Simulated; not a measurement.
# FeSb2F4, r2SCAN: a self-consistent calculation at fixed positions

Program: an electronic-structure code (development build), plane waves with its own PAW datasets. The cell is a crystal's, with a point defect. It was generated, and needn't be a real material.

## Input

Lengths are in Å, energies in eV and positions fractional. Keys for the starting density, mixing and convergence are left out.

```yaml
crystal:
  lattice:
    - [3.472169, -0.028678, 0.064863]
    - [-1.76092, 3.076365, -0.031163]
    - [-1.535177, 1.039738, 11.048742]
  atoms:
    - { symbol: Fe, position: [0.447214, 0.622179, 0.296913] }
    - { symbol: Sb, position: [0.55214, 0.431219, 0.706933] }
    - { symbol: F, position: [0.125926, 0.847441, 0.43907] }
    - { symbol: F, position: [0.827517, 0.130289, 0.53627] }
    - { symbol: Sb, position: [0.052552, 0.04762, 0.99336] }
    - { symbol: F, position: [0.315705, 0.733148, 0.841678] }
    - { symbol: F, position: [0.696153, 0.269572, 0.138039] }
kpoints:
  mp_grid: { grid: [6, 6, 2], shift: [0.0, 0.5, 0.0] }
magnetization:
  spin_polarized: false
scf:
  occupations: { method: fermi_dirac }
  lower_state_search: "off"
hamiltonian:
  pseudopotentials: { kind: paw }
  xc: r2scan
total_charge: 1
basis:
  ecutwfc: 500
```

## Result

- Free energy: -20720.8690 eV per cell, -2960.1241 eV per atom (its zero depends on the PAW datasets)
- Energy extrapolated to zero smearing: -20720.8180 eV per cell
- Valence electrons: 73
- k-points at the start of the run: 36
- Spin: not polarised

Electrons near each atom are the smooth valence density's integral over a sphere (radii in Å: Fe 1.40, Sb 1.40, F 0.96). The spheres may overlap, only waves up to 11 Å⁻¹ are summed, and the values aren't ionic charges.

| Atom | Electrons |
|---|---|
| Fe 1 | 14.44 |
| Sb 2 | 12.52 |
| F 3 | 6.51 |
| F 4 | 6.51 |
| Sb 5 | 12.64 |
| F 6 | 6.68 |
| F 7 | 6.62 |

Long-wave Fourier components of the smooth valence density, as its integral over the cell times exp(-iG·r), in electrons:

| h k l | d, Å | Re | Im |
|---|---|---|---|
| 0 0 1 | 11.075 | 0.89 | -1.03 |
| 0 0 2 | 5.537 | -2.84 | 3.75 |
| 0 0 3 | 3.692 | 8.94 | -1.67 |
| 0 1 0 | 3.048 | -2.04 | 2.09 |
| 1 -1 -1 | 3.019 | -5.66 | -3.04 |
| 0 1 1 | 3.012 | 10.6 | -4.49 |
| 1 -1 0 | 3.008 | 7.81 | 3.84 |
| 1 0 0 | 2.995 | -8.18 | -2.56 |
| 1 0 -1 | 2.933 | 5.48 | -4.34 |
| 0 1 -1 | 2.872 | 0.32 | -4.79 |
| 1 0 1 | 2.850 | 4.33 | -1.42 |
| 1 -1 -2 | 2.826 | 6.57 | -4.30 |
| 1 -1 1 | 2.799 | 9.96 | -0.56 |
| 0 1 2 | 2.782 | 6.06 | -6.54 |

This state isn't known to be the ground state.
